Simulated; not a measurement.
# H6Mg2K2, LDA: a self-consistent calculation at fixed positions

Program: an electronic-structure code (development build), plane waves with its own PAW datasets. The cell is a slab in vacuum. It was generated, and needn't be a real material.

## Input

Lengths are in Å, energies in eV and positions fractional. Keys for the starting density, mixing and convergence are left out.

```yaml
crystal:
  lattice:
    - [3.845209, 0.0, 0.0]
    - [-0.08387, -3.848485, 0.0]
    - [0.0, 0.0, 17.438813]
  atoms:
    - { symbol: H, position: [0.489277, 0.521839, 0.168803] }
    - { symbol: H, position: [0.480949, 0.553695, 0.405022] }
    - { symbol: H, position: [0.493015, 0.010231, 0.060484] }
    - { symbol: H, position: [0.495154, 0.05156, 0.287935] }
    - { symbol: H, position: [0.987234, 0.500667, 0.05703] }
    - { symbol: H, position: [0.98834, 0.533041, 0.288547] }
    - { symbol: Mg, position: [0.505226, 0.516501, 0.057129] }
    - { symbol: Mg, position: [0.490953, 0.532423, 0.289374] }
    - { symbol: K, position: [0.99412, 0.025027, 0.17091] }
    - { symbol: K, position: [0.985293, 0.059805, 0.403691] }
kpoints:
  mp_grid: { grid: [5, 5, 1], shift: [0.0, 0.0, 0.0] }
magnetization:
  spin_polarized: false
scf:
  occupations: { method: fermi_dirac }
  lower_state_search: "off"
hamiltonian:
  pseudopotentials: { kind: paw }
  xc: lda
basis:
  ecutwfc: 420
```

## Result

- Free energy: -6891.5783 eV per cell, -689.1578 eV per atom (its zero depends on the PAW datasets)
- Energy extrapolated to zero smearing: -6891.5783 eV per cell
- Valence electrons: 44
- k-points at the start of the run: 13
- Spin: not polarised

Electrons near each atom are the smooth valence density's integral over a sphere (radii in Å: H 0.66, Mg 1.40, K 1.40). The spheres may overlap, only waves up to 11 Å⁻¹ are summed, and the values aren't ionic charges.

| Atom | Electrons |
|---|---|
| H 1 | 0.64 |
| H 2 | 0.61 |
| H 3 | 0.65 |
| H 4 | 0.66 |
| H 5 | 0.65 |
| H 6 | 0.66 |
| Mg 7 | 9.04 |
| Mg 8 | 9.14 |
| K 9 | 7.89 |
| K 10 | 7.86 |

Long-wave Fourier components of the smooth valence density, as its integral over the cell times exp(-iG·r), in electrons:

| h k l | d, Å | Re | Im |
|---|---|---|---|
| 0 0 1 | 17.439 | 4.85 | -29.9 |
| 0 0 2 | 8.719 | -3.27 | -1.25 |
| 0 0 3 | 5.813 | 5.98 | -9.22 |
| 0 0 4 | 4.360 | -1.99 | -6.50 |
| 0 1 0 | 3.849 | -5.45 | -0.53 |
| 1 0 0 | 3.844 | -5.20 | 0.50 |
| 0 1 1 | 3.758 | -6.78 | 4.43 |
| 0 1 -1 | 3.758 | -6.53 | -1.46 |
| 1 0 1 | 3.754 | -6.79 | 2.95 |
| 1 0 -1 | 3.754 | -7.02 | -2.77 |
| 0 1 2 | 3.521 | 0.68 | 0.69 |
| 0 1 -2 | 3.521 | -1.01 | -2.48 |
| 1 0 2 | 3.518 | 0.15 | 2.50 |
| 1 0 -2 | 3.518 | -0.06 | -1.26 |

This state isn't known to be the ground state.
